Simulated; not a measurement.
# F4P2N, r2SCAN: a self-consistent calculation at fixed positions

Program: an electronic-structure code (development build), plane waves with its own PAW datasets. The cell is a crystal's, with a point defect. It was generated, and needn't be a real material.

## Input

Lengths are in Å, energies in eV and positions fractional. Keys for the starting density, mixing and convergence are left out.

```yaml
crystal:
  lattice:
    - [4.37362, 2.678187, 0.014504]
    - [4.369226, -2.671088, 0.030054]
    - [-0.02492, 0.014046, -4.919415]
  atoms:
    - { symbol: F, position: [0.421869, 0.822875, 0.946255] }
    - { symbol: F, position: [0.584562, 0.180043, 0.454657] }
    - { symbol: F, position: [0.181287, 0.590612, 0.926064] }
    - { symbol: F, position: [0.809765, 0.450945, 0.457019] }
    - { symbol: P, position: [0.104188, 0.904089, 0.002466] }
    - { symbol: P, position: [0.856449, 0.14721, 0.485524] }
    - { symbol: "N", position: [0.068617, 0.910669, 0.30558] }
kpoints:
  mp_grid: { grid: [4, 4, 4], shift: [0.0, 0.5, 0.5] }
magnetization:
  spin_polarized: false
scf:
  occupations: { method: fermi_dirac }
  lower_state_search: "off"
hamiltonian:
  pseudopotentials: { kind: paw }
  xc: r2scan
basis:
  ecutwfc: 500
```

## Result

- Free energy: -5139.9848 eV per cell, -734.2835 eV per atom (its zero depends on the PAW datasets)
- Energy extrapolated to zero smearing: -5139.9798 eV per cell
- Valence electrons: 43
- k-points at the start of the run: 32
- Spin: not polarised

Electrons near each atom are the smooth valence density's integral over a sphere (radii in Å: F 0.96, P 1.39, N 1.02). The spheres may overlap, only waves up to 11 Å⁻¹ are summed, and the values aren't ionic charges.

| Atom | Electrons |
|---|---|
| F 1 | 6.91 |
| F 2 | 7.06 |
| F 3 | 6.92 |
| F 4 | 6.92 |
| P 5 | 8.96 |
| P 6 | 10.69 |
| N 7 | 5.64 |

Long-wave Fourier components of the smooth valence density, as its integral over the cell times exp(-iG·r), in electrons:

| h k l | d, Å | Re | Im |
|---|---|---|---|
| 0 0 1 | 4.919 | -1.95 | -2.87 |
| 1 0 0 | 4.566 | 2.30 | -0.98 |
| 0 1 0 | 4.559 | 2.18 | 3.12 |
| 1 1 0 | 4.371 | 11.2 | 0.24 |
| 0 1 -1 | 3.361 | 3.41 | 19.6 |
| 1 0 -1 | 3.347 | -4.75 | -14.0 |
| 1 0 1 | 3.346 | 3.23 | -20.1 |
| 0 1 1 | 3.327 | -2.73 | 12.3 |
| 1 1 -1 | 3.284 | -0.45 | 2.67 |
| 1 1 1 | 3.251 | -0.60 | -3.66 |
| 1 -1 0 | 2.675 | -13.7 | -3.46 |
| 2 1 0 | 2.561 | 8.56 | -1.05 |
| 1 2 0 | 2.557 | 8.96 | 2.14 |
| 0 0 2 | 2.460 | 14.3 | 14.0 |

This state isn't known to be the ground state.
